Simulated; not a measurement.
# K2Au2S2, a composed functional: a self-consistent calculation at fixed positions

Program: an electronic-structure code (development build), plane waves with its own PAW datasets. The cell is a known structure type with other elements put in, at an estimated volume. It was generated, and needn't be a real material.

## Input

Lengths are in Å, energies in eV and positions fractional. Keys for the starting density, mixing and convergence are left out.

```yaml
crystal:
  lattice:
    - [3.221038, 3.939088, 0.0]
    - [3.221038, -3.939088, 0.0]
    - [0.0, 0.0, -6.400351]
  atoms:
    - { symbol: K, position: [0.3753, 0.6247, 0.75] }
    - { symbol: K, position: [0.6247, 0.3753, 0.25] }
    - { symbol: Au, position: [0.0, 0.0, 0.0] }
    - { symbol: Au, position: [0.0, 0.0, 0.5] }
    - { symbol: S, position: [0.8, 0.2, 0.75] }
    - { symbol: S, position: [0.2, 0.8, 0.25] }
kpoints:
  mp_grid: { grid: [4, 4, 3], shift: [0.0, 0.0, 0.5] }
magnetization:
  spin_polarized: false
scf:
  occupations: { method: fermi_dirac, width: 0.0216 }
  lower_state_search: "off"
hamiltonian:
  pseudopotentials: { kind: paw }
  xc: { exchange: { pbe: 0.54, slater: 0.46 }, correlation: pbe }
basis:
  ecutwfc: 420
```

## Result

- Free energy: -30732.8687 eV per cell, -5122.1448 eV per atom (its zero depends on the PAW datasets)
- Energy extrapolated to zero smearing: -30732.8687 eV per cell
- Valence electrons: 68
- k-points at the start of the run: 14
- Spin: not polarised

Electrons near each atom are the smooth valence density's integral over a sphere (radii in Å: K 1.40, Au 1.40, S 1.32). The spheres may overlap, only waves up to 11 Å⁻¹ are summed, and the values aren't ionic charges.

| Atom | Electrons |
|---|---|
| K 1 | 7.82 |
| K 2 | 7.82 |
| Au 3 | 18.06 |
| Au 4 | 18.06 |
| S 5 | 5.56 |
| S 6 | 5.56 |

Long-wave Fourier components of the smooth valence density, as its integral over the cell times exp(-iG·r), in electrons:

| h k l | d, Å | Re | Im |
|---|---|---|---|
| 0 1 0 | 4.987 | 24.5 | 0.00 |
| 1 0 0 | 4.987 | 24.5 | 0.00 |
| 1 -1 0 | 3.939 | 22.1 | 0.00 |
| 0 1 1 | 3.934 | -1.55 | 0.00 |
| 0 1 -1 | 3.934 | 1.55 | 0.00 |
| 1 0 1 | 3.934 | 1.55 | 0.00 |
| 1 0 -1 | 3.934 | -1.55 | 0.00 |
| 1 -1 1 | 3.355 | -14.6 | 0.00 |
| 1 -1 -1 | 3.355 | 14.6 | 0.00 |
| 1 1 0 | 3.221 | 41.0 | 0.00 |
| 0 0 2 | 3.200 | 8.06 | 0.00 |
| 0 1 2 | 2.693 | 26.3 | 0.00 |
| 0 1 -2 | 2.693 | 26.3 | 0.00 |
| 1 0 2 | 2.693 | 26.3 | 0.00 |

This state isn't known to be the ground state.
